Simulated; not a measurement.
# Au2Ag2Te8, r2SCAN: a self-consistent calculation at fixed positions

Program: an electronic-structure code (development build), plane waves with its own PAW datasets. The cell is a slab in vacuum. It was generated, and needn't be a real material.

## Input

Lengths are in Å, energies in eV and positions fractional. Keys for the starting density, mixing and convergence are left out.

```yaml
crystal:
  lattice:
    - [8.828049, 0.0, 0.0]
    - [-0.084853, -4.506667, 0.0]
    - [0.0, 0.0, 17.761534]
  atoms:
    - { symbol: Au, position: [0.813877, 0.988759, 0.234575] }
    - { symbol: Au, position: [0.126554, 0.982549, 0.471647] }
    - { symbol: Ag, position: [0.467484, 0.417301, 0.354951] }
    - { symbol: Ag, position: [0.161083, 0.561001, 0.108917] }
    - { symbol: Te, position: [0.928426, 0.036918, 0.087985] }
    - { symbol: Te, position: [0.39366, 0.020034, 0.132283] }
    - { symbol: Te, position: [0.7015, 0.958641, 0.375627] }
    - { symbol: Te, position: [0.238419, 0.965124, 0.331008] }
    - { symbol: Te, position: [0.594327, 0.41111, 0.212699] }
    - { symbol: Te, position: [0.72471, 0.426726, 0.009032] }
    - { symbol: Te, position: [0.029559, 0.568651, 0.255987] }
    - { symbol: Te, position: [0.902361, 0.556553, 0.455623] }
kpoints:
  mp_grid: { grid: [2, 4, 1], shift: [0.5, 0.5, 0.0] }
magnetization:
  spin_polarized: false
scf:
  occupations: { method: fermi_dirac }
  lower_state_search: "off"
hamiltonian:
  pseudopotentials: { kind: paw }
  xc: r2scan
basis:
  ecutwfc: 500
```

## Result

- Free energy: -97489.8283 eV per cell, -8124.1524 eV per atom (its zero depends on the PAW datasets)
- Energy extrapolated to zero smearing: -97489.7004 eV per cell
- Valence electrons: 204
- k-points at the start of the run: 4
- Spin: not polarised

Electrons near each atom are the smooth valence density's integral over a sphere (radii in Å: Au 1.40, Ag 1.40, Te 1.40). The spheres may overlap, only waves up to 11 Å⁻¹ are summed, and the values aren't ionic charges.

| Atom | Electrons |
|---|---|
| Au 1 | 17.86 |
| Au 2 | 17.73 |
| Ag 3 | 17.94 |
| Ag 4 | 17.90 |
| Te 5 | 13.94 |
| Te 6 | 13.98 |
| Te 7 | 14.00 |
| Te 8 | 14.02 |
| Te 9 | 13.98 |
| Te 10 | 13.90 |
| Te 11 | 14.00 |
| Te 12 | 13.95 |

Long-wave Fourier components of the smooth valence density, as its integral over the cell times exp(-iG·r), in electrons:

| h k l | d, Å | Re | Im |
|---|---|---|---|
| 0 0 1 | 17.762 | -4.75 | -129 |
| 0 0 2 | 8.881 | -4.74 | 2.62 |
| 1 0 0 | 8.826 | 21.8 | 10.2 |
| 1 0 1 | 7.904 | -1.14 | 6.10 |
| 1 0 -1 | 7.904 | -8.22 | 12.5 |
| 1 0 2 | 6.260 | 13.5 | -14.8 |
| 1 0 -2 | 6.260 | 27.9 | 11.7 |
| 0 0 3 | 5.920 | -3.28 | -33.7 |
| 1 0 3 | 4.917 | -43.6 | 6.47 |
| 1 0 -3 | 4.917 | -6.72 | 19.7 |
| 0 1 0 | 4.507 | 5.95 | -0.28 |
| 0 0 4 | 4.440 | -3.23 | -0.16 |
| 2 0 0 | 4.413 | -6.45 | -7.28 |
| 0 1 1 | 4.368 | -13.4 | -17.1 |

This state isn't known to be the ground state.
